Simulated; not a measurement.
# Ru3Cl2, r2SCAN: a self-consistent calculation at fixed positions

Program: an electronic-structure code (development build), plane waves with its own PAW datasets. The cell is a known structure type with other elements put in, at an estimated volume. It was generated, and needn't be a real material.

## Input

Lengths are in Å, energies in eV and positions fractional. Keys for the starting density, mixing and convergence are left out.

```yaml
crystal:
  lattice:
    - [3.16916018, 1.82971277, 2.54030052]
    - [-3.16916018, 1.82971277, 2.54030052]
    - [0.0, -3.65942553, 2.54030052]
  atoms:
    - { symbol: Ru, position: [0.25, 0.75, 0.0] }
    - { symbol: Ru, position: [0.0, 0.25, 0.75] }
    - { symbol: Ru, position: [0.75, 0.0, 0.25] }
    - { symbol: Cl, position: [0.26, 0.26, 0.26] }
    - { symbol: Cl, position: [0.74, 0.74, 0.74] }
kpoints:
  mp_grid: { grid: [4, 4, 4], shift: [0.0, 0.0, 0.0] }
magnetization:
  spin_polarized: false
scf:
  occupations: { method: fermi_dirac, width: 0.0341 }
  lower_state_search: "off"
hamiltonian:
  pseudopotentials: { kind: paw }
  xc: r2scan
basis:
  ecutwfc: 500
```

## Result

- Free energy: -19834.8201 eV per cell, -3966.9640 eV per atom (its zero depends on the PAW datasets)
- Energy extrapolated to zero smearing: -19834.8092 eV per cell
- Valence electrons: 62
- k-points at the start of the run: 13
- Spin: not polarised

Electrons near each atom are the smooth valence density's integral over a sphere (radii in Å: Ru 1.40, Cl 1.28). The spheres may overlap, only waves up to 11 Å⁻¹ are summed, and the values aren't ionic charges.

| Atom | Electrons |
|---|---|
| Ru 1 | 15.10 |
| Ru 2 | 15.10 |
| Ru 3 | 15.10 |
| Cl 4 | 6.40 |
| Cl 5 | 6.40 |

Long-wave Fourier components of the smooth valence density, as its integral over the cell times exp(-iG·r), in electrons:

| h k l | d, Å | Re | Im |
|---|---|---|---|
| 0 1 0 | 4.454 | 11.9 | 0.00 |
| 1 0 0 | 4.454 | 11.9 | 0.00 |
| 0 0 1 | 4.454 | 11.9 | 0.00 |
| 1 -1 0 | 3.169 | -2.88 | 20.2 |
| 0 1 -1 | 3.169 | -2.88 | 20.2 |
| 1 0 -1 | 3.169 | -2.88 | -20.2 |
| 1 1 0 | 3.130 | 2.98 | 0.00 |
| 0 1 1 | 3.130 | 2.98 | 0.00 |
| 1 0 1 | 3.130 | 2.98 | 0.00 |
| 1 1 -1 | 2.582 | -8.63 | 0.00 |
| 1 -1 1 | 2.582 | -8.63 | 0.00 |
| 1 -1 -1 | 2.582 | -8.63 | 0.00 |
| 1 1 1 | 2.540 | 25.5 | 0.00 |
| 0 2 0 | 2.227 | -10.8 | 0.00 |

This state isn't known to be the ground state.
